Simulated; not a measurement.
# Mn4O12Li4, PBE +U: a self-consistent calculation at fixed positions

Program: an electronic-structure code (development build), plane waves with its own PAW datasets. The cell is a known structure type with other elements put in, at an estimated volume. It was generated, and needn't be a real material.

## Input

Lengths are in Å, energies in eV and positions fractional. Keys for the starting density, mixing and convergence are left out.

```yaml
crystal:
  lattice:
    - [0.0, 8.87825672, 0.0]
    - [5.12587057, 0.0, 0.0]
    - [0.0, -2.95941891, 4.60160045]
  atoms:
    - { symbol: Mn, position: [0.4677, 0.5, 0.9031] }
    - { symbol: Mn, position: [0.9677, 0.0, 0.9031] }
    - { symbol: Mn, position: [0.4677, 0.0, 0.4031] }
    - { symbol: Mn, position: [0.9677, 0.5, 0.4031] }
    - { symbol: O, position: [0.23265, 0.62395, 0.7129] }
    - { symbol: O, position: [0.73265, 0.12395, 0.7129] }
    - { symbol: O, position: [0.0521, 0.1955, 0.7129] }
    - { symbol: O, position: [0.5521, 0.6955, 0.7129] }
    - { symbol: O, position: [0.42815, 0.18055, 0.7129] }
    - { symbol: O, position: [0.92815, 0.68055, 0.7129] }
    - { symbol: O, position: [0.42815, 0.31945, 0.2129] }
    - { symbol: O, position: [0.92815, 0.81945, 0.2129] }
    - { symbol: O, position: [0.23265, 0.87605, 0.2129] }
    - { symbol: O, position: [0.73265, 0.37605, 0.2129] }
    - { symbol: O, position: [0.0521, 0.3045, 0.2129] }
    - { symbol: O, position: [0.5521, 0.8045, 0.2129] }
    - { symbol: Li, position: [0.188, 0.5, 0.064] }
    - { symbol: Li, position: [0.688, 0.0, 0.064] }
    - { symbol: Li, position: [0.188, 0.0, 0.564] }
    - { symbol: Li, position: [0.688, 0.5, 0.564] }
kpoints:
  mp_grid: { grid: [3, 4, 4], shift: [0.0, 0.0, 0.0] }
magnetization:
  spin_polarized: true
scf:
  occupations: { method: fermi_dirac, width: 0.0124 }
hamiltonian:
  pseudopotentials: { kind: paw }
  xc: pbe
  hubbard:
    projectors: all-electron-ortho-atomic
    sites: [{ species: Mn, l: d, u_eff: 1.26 }]
basis:
  ecutwfc: 420
```

## Result

- Free energy: -23218.7411 eV per cell, -1160.9371 eV per atom (its zero depends on the PAW datasets)
- Energy extrapolated to zero smearing: -23218.7371 eV per cell
- Valence electrons: 144
- k-points at the start of the run: 21
- Spin: collinear
- Total spin moment of the cell: about 8.0 μB

Electrons near each atom are the smooth valence density's integral over a sphere (radii in Å: Mn 1.40, O 0.95, Li 1.40). The spheres may overlap, only waves up to 11 Å⁻¹ are summed, and the values aren't ionic charges. The spin moments are the program's own, from other spheres that don't overlap.

| Atom | Electrons | Spin moment, μB |
|---|---|---|
| Mn 1 | 15.13 | 2.44 |
| Mn 2 | 15.13 | 2.44 |
| Mn 3 | 15.13 | 2.44 |
| Mn 4 | 15.13 | 2.44 |
| O 5 | 5.55 | -0.26 |
| O 6 | 5.55 | -0.26 |
| O 7 | 5.55 | -0.25 |
| O 8 | 5.55 | -0.25 |
| O 9 | 5.55 | -0.25 |
| O 10 | 5.55 | -0.25 |
| O 11 | 5.55 | -0.25 |
| O 12 | 5.55 | -0.25 |
| O 13 | 5.55 | -0.26 |
| O 14 | 5.55 | -0.26 |
| O 15 | 5.55 | -0.25 |
| O 16 | 5.55 | -0.25 |
| Li 17 | 3.21 | 0.00 |
| Li 18 | 3.21 | 0.00 |
| Li 19 | 3.21 | 0.00 |
| Li 20 | 3.21 | 0.00 |

Long-wave Fourier components of the smooth valence density, as its integral over the cell times exp(-iG·r), in electrons:

| h k l | d, Å | Re | Im |
|---|---|---|---|
| 1 1 -1 | 3.734 | 44.3 | -11.3 |
| 1 -1 -1 | 3.734 | 44.3 | -11.3 |
| 2 0 0 | 3.734 | 44.3 | 11.3 |
| 1 1 1 | 2.725 | 20.1 | 31.1 |
| 1 -1 1 | 2.725 | 20.1 | 31.1 |
| 2 0 -2 | 2.725 | 20.1 | -31.1 |
| 0 2 0 | 2.563 | 21.4 | 0.00 |
| 3 1 -1 | 2.563 | 21.4 | 0.00 |
| 3 -1 -1 | 2.563 | 21.4 | 0.00 |
| 0 0 2 | 2.301 | -21.9 | 8.07 |
| 0 2 1 | 2.239 | 32.0 | 7.56 |
| 0 2 -1 | 2.239 | -32.0 | 7.56 |
| 3 1 -2 | 2.239 | 32.0 | -7.56 |
| 3 -1 -2 | 2.239 | -32.0 | 7.56 |

This state isn't known to be the ground state.
